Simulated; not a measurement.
# Cl4Be2, ωPBEh: a self-consistent calculation at fixed positions

Program: an electronic-structure code (development build), plane waves with its own PAW datasets. The cell is a known structure type with other elements put in, at an estimated volume. It was generated, and needn't be a real material.

## Input

Lengths are in Å, energies in eV and positions fractional. Keys for the starting density, mixing and convergence are left out.

```yaml
crystal:
  lattice:
    - [0.0, 0.0, 5.172152]
    - [5.163581, 0.0, 0.0]
    - [2.581791, 4.849053, -2.586076]
  atoms:
    - { symbol: Cl, position: [0.11811, 0.1032, 0.23622] }
    - { symbol: Cl, position: [0.88189, 0.8968, 0.76378] }
    - { symbol: Cl, position: [0.38189, 0.33942, 0.76378] }
    - { symbol: Cl, position: [0.61811, 0.66058, 0.23622] }
    - { symbol: Be, position: [0.25, 0.0, 0.0] }
    - { symbol: Be, position: [0.75, 0.0, 0.0] }
kpoints:
  mp_grid: { grid: [3, 3, 2], shift: [0, 0, 0] }
magnetization:
  spin_polarized: false
scf:
  occupations: { method: cold, width: 0.0413 }
hamiltonian:
  pseudopotentials: { kind: paw }
  xc: wpbeh
basis:
  ecutwfc: 420
```

## Result

The hybrid ran on the mesh above. Its free energy and density were then corrected to a 4×4×4 mesh, by adding the change that a PBE run showed between the two meshes.

- Free energy: -4518.1792 eV per cell, -753.0299 eV per atom (its zero depends on the PAW datasets)
- Valence electrons: 32
- k-points at the start of the run: 10
- Spin: not polarised

Electrons near each atom are the smooth valence density's integral over a sphere (radii in Å: Cl 1.28, Be 1.31). The spheres may overlap, only waves up to 11 Å⁻¹ are summed, and the values aren't ionic charges.

| Atom | Electrons |
|---|---|
| Cl 1 | 6.30 |
| Cl 2 | 6.30 |
| Cl 3 | 6.30 |
| Cl 4 | 6.30 |
| Be 5 | 2.36 |
| Be 6 | 2.36 |

Long-wave Fourier components of the smooth valence density, as its integral over the cell times exp(-iG·r), in electrons:

| h k l | d, Å | Re | Im |
|---|---|---|---|
| 0 0 1 | 4.849 | 4.13 | 0.00 |
| 0 1 1 | 4.558 | 4.78 | 0.00 |
| 0 1 0 | 4.558 | 4.78 | 0.00 |
| 1 1 1 | 2.918 | -13.2 | 0.00 |
| 1 -1 0 | 2.918 | 13.2 | 0.00 |
| 1 -1 -2 | 2.918 | -13.2 | 0.00 |
| 1 1 -1 | 2.918 | 13.2 | 0.00 |
| 0 1 2 | 2.740 | -0.78 | 0.00 |
| 0 1 -1 | 2.740 | -0.78 | 0.00 |
| 2 0 -1 | 2.586 | 10.5 | 0.00 |
| 0 2 1 | 2.582 | -9.43 | 0.00 |
| 0 0 2 | 2.425 | -8.85 | 0.00 |
| 2 0 0 | 2.282 | 0.52 | 0.00 |
| 2 0 -2 | 2.282 | 0.52 | 0.00 |

This state isn't known to be the ground state.
